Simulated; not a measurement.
# IGa2, a composed functional: a self-consistent calculation at fixed positions

Program: an electronic-structure code (development build), plane waves with its own PAW datasets. The cell is a known structure type with other elements put in, at an estimated volume. It was generated, and needn't be a real material.

## Input

Lengths are in Å, energies in eV and positions fractional. Keys for the starting density, mixing and convergence are left out.

```yaml
crystal:
  lattice:
    - [0.0, 3.416334, 3.416334]
    - [3.416334, 0.0, 3.416334]
    - [3.416334, 3.416334, 0.0]
  atoms:
    - { symbol: I, position: [0.0, 0.0, 0.0] }
    - { symbol: Ga, position: [0.25, 0.25, 0.25] }
    - { symbol: Ga, position: [0.75, 0.75, 0.75] }
kpoints:
  mp_grid: { grid: [5, 5, 5], shift: [0.0, 0.0, 0.0] }
magnetization:
  spin_polarized: false
scf:
  occupations: { method: gaussian, width: 0.044 }
  lower_state_search: "off"
hamiltonian:
  pseudopotentials: { kind: paw }
  xc: { exchange: r2scan, correlation: pbesol }
basis:
  ecutwfc: 500
```

## Result

- Free energy: -15126.1354 eV per cell, -5042.0451 eV per atom (its zero depends on the PAW datasets)
- Energy extrapolated to zero smearing: -15126.1331 eV per cell
- Valence electrons: 43
- k-points at the start of the run: 10
- Spin: not polarised

Electrons near each atom are the smooth valence density's integral over a sphere (radii in Å: I 1.40, Ga 1.40). The spheres may overlap, only waves up to 11 Å⁻¹ are summed, and the values aren't ionic charges.

| Atom | Electrons |
|---|---|
| I 1 | 15.06 |
| Ga 2 | 11.77 |
| Ga 3 | 11.77 |

Long-wave Fourier components of the smooth valence density, as its integral over the cell times exp(-iG·r), in electrons:

| h k l | d, Å | Re | Im |
|---|---|---|---|
| 0 0 1 | 3.945 | 12.2 | 0.00 |
| 0 1 0 | 3.945 | 12.2 | 0.00 |
| 1 0 0 | 3.945 | 12.2 | 0.00 |
| 1 1 1 | 3.945 | 12.2 | 0.00 |
| 0 1 1 | 3.416 | -8.17 | 0.00 |
| 1 0 1 | 3.416 | -8.17 | 0.00 |
| 1 1 0 | 3.416 | -8.17 | 0.00 |
| 0 1 -1 | 2.416 | 24.1 | 0.00 |
| 1 0 -1 | 2.416 | 24.1 | 0.00 |
| 1 1 2 | 2.416 | 24.1 | 0.00 |
| 1 2 1 | 2.416 | 24.1 | 0.00 |
| 1 -1 0 | 2.416 | 24.1 | 0.00 |
| 2 1 1 | 2.416 | 24.1 | 0.00 |
| 0 1 2 | 2.060 | 6.68 | 0.00 |

This state isn't known to be the ground state.
